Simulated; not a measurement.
# YAg2, RPBE: a self-consistent calculation at fixed positions

Program: an electronic-structure code (development build), plane waves with its own PAW datasets. The cell is a known structure type with other elements put in, at an estimated volume. It was generated, and needn't be a real material.

## Input

Lengths are in Å, energies in eV and positions fractional. Keys for the starting density, mixing and convergence are left out.

```yaml
crystal:
  lattice:
    - [4.737102, 0.0, 0.0]
    - [-2.368551, 4.102455, 0.0]
    - [0.0, 0.0, 6.983491]
  atoms:
    - { symbol: "Y", position: [0.0, 0.0, 0.0] }
    - { symbol: Ag, position: [0.3333, 0.6667, 0.5] }
    - { symbol: Ag, position: [0.6666, 0.3333, 0.5] }
kpoints:
  mp_grid: { grid: [5, 5, 3], shift: [0.0, 0.0, 0.0] }
magnetization:
  spin_polarized: false
scf:
  occupations: { method: fermi_dirac }
  lower_state_search: "off"
hamiltonian:
  pseudopotentials: { kind: paw }
  xc: rpbe
basis:
  ecutwfc: 420
```

## Result

- Free energy: -19049.7536 eV per cell, -6349.9179 eV per atom (its zero depends on the PAW datasets)
- Energy extrapolated to zero smearing: -19049.6639 eV per cell
- Valence electrons: 49
- k-points at the start of the run: 18
- Spin: not polarised

Electrons near each atom are the smooth valence density's integral over a sphere (radii in Å: Y 1.40, Ag 1.40). The spheres may overlap, only waves up to 11 Å⁻¹ are summed, and the values aren't ionic charges.

| Atom | Electrons |
|---|---|
| Y 1 | 8.52 |
| Ag 2 | 17.93 |
| Ag 3 | 17.93 |

Long-wave Fourier components of the smooth valence density, as the integral over the cell of the density times exp(-iG·r), in electrons:

| h k l | d, Å | Re | Im |
|---|---|---|---|
| 0 0 1 | 6.984 | -26.0 | 0.00 |
| 0 1 0 | 4.103 | -8.42 | 0.00 |
| 1 0 0 | 4.103 | -8.43 | 0.00 |
| 1 -1 0 | 4.103 | -8.43 | 0.00 |
| 0 1 1 | 3.537 | 20.0 | 0.00 |
| 0 1 -1 | 3.537 | 20.0 | 0.00 |
| 1 0 1 | 3.537 | 20.0 | 0.00 |
| 1 0 -1 | 3.537 | 20.0 | 0.00 |
| 1 -1 1 | 3.537 | 20.0 | 0.00 |
| 1 -1 -1 | 3.537 | 20.0 | 0.00 |
| 0 0 2 | 3.492 | 33.9 | 0.00 |
| 0 1 2 | 2.659 | -6.86 | 0.00 |
| 0 1 -2 | 2.659 | -6.86 | 0.00 |
| 1 0 2 | 2.659 | -6.87 | 0.00 |

This state isn't known to be the ground state.
